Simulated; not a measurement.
# Cr2O2S4Nd2, a composed functional: a self-consistent calculation at fixed positions

Program: an electronic-structure code (development build), plane waves with its own PAW datasets. The cell is strained, with displaced atoms. It was generated, and needn't be a real material.

## Input

Lengths are in Å, energies in eV and positions fractional. Keys for the starting density, mixing and convergence are left out.

```yaml
crystal:
  lattice:
    - [0.046021, 0.019797, 3.634804]
    - [0.140498, -8.116798, -0.042214]
    - [5.664427, -0.072179, 1.889067]
  atoms:
    - { symbol: Cr, position: [0.47374, 0.500607, 0.9552] }
    - { symbol: Cr, position: [0.92015, 0.001367, 0.985981] }
    - { symbol: O, position: [0.880836, 0.919844, 0.330502] }
    - { symbol: O, position: [0.186148, 0.074112, 0.658689] }
    - { symbol: S, position: [0.587316, 0.805949, 0.890289] }
    - { symbol: S, position: [0.51835, 0.211307, 0.084231] }
    - { symbol: Nd, position: [0.258733, 0.807527, 0.487164] }
    - { symbol: Nd, position: [0.764908, 0.198464, 0.539547] }
    - { symbol: S, position: [0.879412, 0.509065, 0.264677] }
    - { symbol: S, position: [0.119456, 0.488755, 0.710014] }
kpoints:
  mp_grid: { grid: [5, 3, 3], shift: [0.5, 0.0, 0.5] }
magnetization:
  spin_polarized: false
scf:
  occupations: { method: fermi_dirac }
  lower_state_search: standard
hamiltonian:
  pseudopotentials: { kind: paw }
  xc: { exchange: r2scan, correlation: pbe }
basis:
  ecutwfc: 500
```

## Result

- Free energy: -26220.1403 eV per cell, -2622.0140 eV per atom (its zero depends on the PAW datasets)
- Energy extrapolated to zero smearing: -26219.7082 eV per cell
- Valence electrons: 92
- k-points at the start of the run: 23
- Spin: not polarised

Electrons near each atom are the smooth valence density's integral over a sphere (radii in Å: Cr 1.40, O 0.95, S 1.32, Nd 1.40). The spheres may overlap, only waves up to 11 Å⁻¹ are summed, and the values aren't ionic charges.

| Atom | Electrons |
|---|---|
| Cr 1 | 13.45 |
| Cr 2 | 13.70 |
| O 3 | 5.77 |
| O 4 | 5.84 |
| S 5 | 5.53 |
| S 6 | 5.46 |
| Nd 7 | 11.65 |
| Nd 8 | 11.62 |
| S 9 | 5.36 |
| S 10 | 5.52 |

Long-wave Fourier components of the smooth valence density, as its integral over the cell times exp(-iG·r), in electrons:

| h k l | d, Å | Re | Im |
|---|---|---|---|
| 0 1 0 | 8.114 | 10.9 | -0.26 |
| 0 0 1 | 5.638 | 3.06 | 6.52 |
| 0 1 1 | 4.701 | -4.30 | -1.80 |
| 0 1 -1 | 4.562 | -10.5 | 0.63 |
| 0 2 0 | 4.057 | 15.4 | 1.31 |
| 1 0 1 | 3.485 | -1.90 | 2.83 |
| 1 0 0 | 3.433 | 3.46 | 4.20 |
| 0 2 1 | 3.344 | 28.1 | 2.07 |
| 0 2 -1 | 3.244 | 16.8 | -3.02 |
| 1 -1 1 | 3.203 | 20.9 | 8.68 |
| 1 1 1 | 3.201 | 8.00 | 10.5 |
| 1 -1 0 | 3.185 | 8.51 | 5.37 |
| 1 1 0 | 3.139 | 25.0 | 5.78 |
| 0 0 2 | 2.819 | 20.7 | 3.74 |

This state isn't known to be the ground state.
